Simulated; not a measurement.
# Cu2Sc2O4, r2SCAN: a self-consistent calculation at fixed positions

Program: an electronic-structure code (development build), plane waves with its own PAW datasets. The cell matches entry 4000163 of the Crystallography Open Database, at 1.026 times its volume per atom.

## Input

Lengths are in Å, energies in eV and positions fractional. Keys for the starting density, mixing and convergence are left out.

```yaml
crystal:
  lattice:
    - [3.24618414, 0.0, 0.0]
    - [-1.62309207, 2.81127876, 0.0]
    - [0.0, 0.0, 11.50066293]
  atoms:
    - { symbol: Cu, position: [0.3333, 0.6667, 0.25] }
    - { symbol: Cu, position: [0.6666, 0.3333, 0.75] }
    - { symbol: Sc, position: [0.0, 0.0, 0.0] }
    - { symbol: Sc, position: [0.0, 0.0, 0.5] }
    - { symbol: O, position: [0.3333, 0.6667, 0.08955] }
    - { symbol: O, position: [0.6666, 0.3333, 0.58955] }
    - { symbol: O, position: [0.3333, 0.6667, 0.41045] }
    - { symbol: O, position: [0.6667, 0.3334, 0.91045] }
kpoints:
  mp_grid: { grid: [6, 6, 2], shift: [0.0, 0.0, 0.5] }
magnetization:
  spin_polarized: false
scf:
  occupations: { method: fermi_dirac }
  lower_state_search: "off"
hamiltonian:
  pseudopotentials: { kind: paw }
  xc: r2scan
basis:
  ecutwfc: 500
```

## Result

- Free energy: -19828.3109 eV per cell, -2478.5389 eV per atom (its zero depends on the PAW datasets)
- Energy extrapolated to zero smearing: -19828.3109 eV per cell
- Valence electrons: 84
- k-points at the start of the run: 36
- Spin: not polarised

Electrons near each atom are the smooth valence density's integral over a sphere (radii in Å: Cu 1.40, Sc 1.40, O 0.95). The spheres may overlap, only waves up to 11 Å⁻¹ are summed, and the values aren't ionic charges.

| Atom | Electrons |
|---|---|
| Cu 1 | 18.92 |
| Cu 2 | 18.92 |
| Sc 3 | 9.83 |
| Sc 4 | 9.83 |
| O 5 | 5.79 |
| O 6 | 5.79 |
| O 7 | 5.79 |
| O 8 | 5.79 |

Long-wave Fourier components of the smooth valence density, as its integral over the cell times exp(-iG·r), in electrons:

| h k l | d, Å | Re | Im |
|---|---|---|---|
| 0 0 2 | 5.750 | -7.15 | 0.00 |
| 0 0 4 | 2.875 | 29.8 | 0.00 |
| 0 1 0 | 2.811 | -11.0 | 0.00 |
| 1 0 0 | 2.811 | -11.0 | -0.01 |
| 1 -1 0 | 2.811 | -11.0 | -0.01 |
| 0 1 1 | 2.731 | 31.9 | 0.00 |
| 0 1 -1 | 2.731 | -31.9 | 0.00 |
| 1 0 1 | 2.731 | -31.9 | -0.01 |
| 1 0 -1 | 2.731 | 31.9 | 0.01 |
| 1 -1 1 | 2.731 | 31.9 | 0.01 |
| 1 -1 -1 | 2.731 | -31.9 | -0.01 |
| 0 1 2 | 2.526 | 20.6 | 0.00 |
| 0 1 -2 | 2.526 | 20.6 | 0.00 |
| 1 0 2 | 2.526 | 20.6 | 0.01 |

This state isn't known to be the ground state.
